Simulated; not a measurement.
# GaSb2, a composed functional: a self-consistent calculation at fixed positions

Program: an electronic-structure code (development build), plane waves with its own PAW datasets. The cell is a crystal's, with a point defect. It was generated, and needn't be a real material.

## Input

Lengths are in Å, energies in eV and positions fractional. Keys for the starting density, mixing and convergence are left out.

```yaml
crystal:
  lattice:
    - [4.445554, -0.038782, 0.039406]
    - [-2.256363, 3.787415, -0.034199]
    - [0.054811, -0.023283, 6.058541]
  atoms:
    - { symbol: Ga, position: [0.948478, 0.956264, 0.500259] }
    - { symbol: Sb, position: [0.39177, 0.714388, 0.185035] }
    - { symbol: Sb, position: [0.711231, 0.403147, 0.686511] }
kpoints:
  mp_grid: { grid: [5, 5, 3], shift: [0.0, 0.5, 0.0] }
magnetization:
  spin_polarized: false
scf:
  occupations: { method: fermi_dirac }
  lower_state_search: "off"
hamiltonian:
  pseudopotentials: { kind: paw }
  xc: { exchange: b88, correlation: pbe }
basis:
  ecutwfc: 420
```

## Result

- Free energy: -16801.3064 eV per cell, -5600.4355 eV per atom (its zero depends on the PAW datasets)
- Energy extrapolated to zero smearing: -16801.2651 eV per cell
- Valence electrons: 43
- k-points at the start of the run: 38
- Spin: not polarised

Electrons near each atom are the smooth valence density's integral over a sphere (radii in Å: Ga 1.40, Sb 1.40). The spheres may overlap, only waves up to 11 Å⁻¹ are summed, and the values aren't ionic charges.

| Atom | Electrons |
|---|---|
| Ga 1 | 11.98 |
| Sb 2 | 12.82 |
| Sb 3 | 13.03 |

Long-wave Fourier components of the smooth valence density, as its integral over the cell times exp(-iG·r), in electrons:

| h k l | d, Å | Re | Im |
|---|---|---|---|
| 0 0 1 | 6.058 | -11.5 | 0.08 |
| 1 -1 0 | 3.858 | 1.78 | 0.07 |
| 1 0 0 | 3.799 | -1.03 | 6.83 |
| 0 1 0 | 3.768 | -1.13 | 6.91 |
| 1 -1 1 | 3.283 | 6.16 | 7.06 |
| 1 0 1 | 3.235 | -24.7 | -4.30 |
| 1 -1 -1 | 3.226 | -25.4 | 5.53 |
| 0 1 -1 | 3.210 | -20.1 | 8.21 |
| 1 0 -1 | 3.202 | 2.82 | -13.4 |
| 0 1 1 | 3.189 | 6.35 | -2.05 |
| 0 0 2 | 3.029 | -3.18 | -12.9 |
| 1 -1 2 | 2.405 | 11.7 | 4.73 |
| 1 0 2 | 2.382 | 14.2 | 5.87 |
| 0 1 -2 | 2.369 | 10.5 | -5.05 |

This state isn't known to be the ground state.
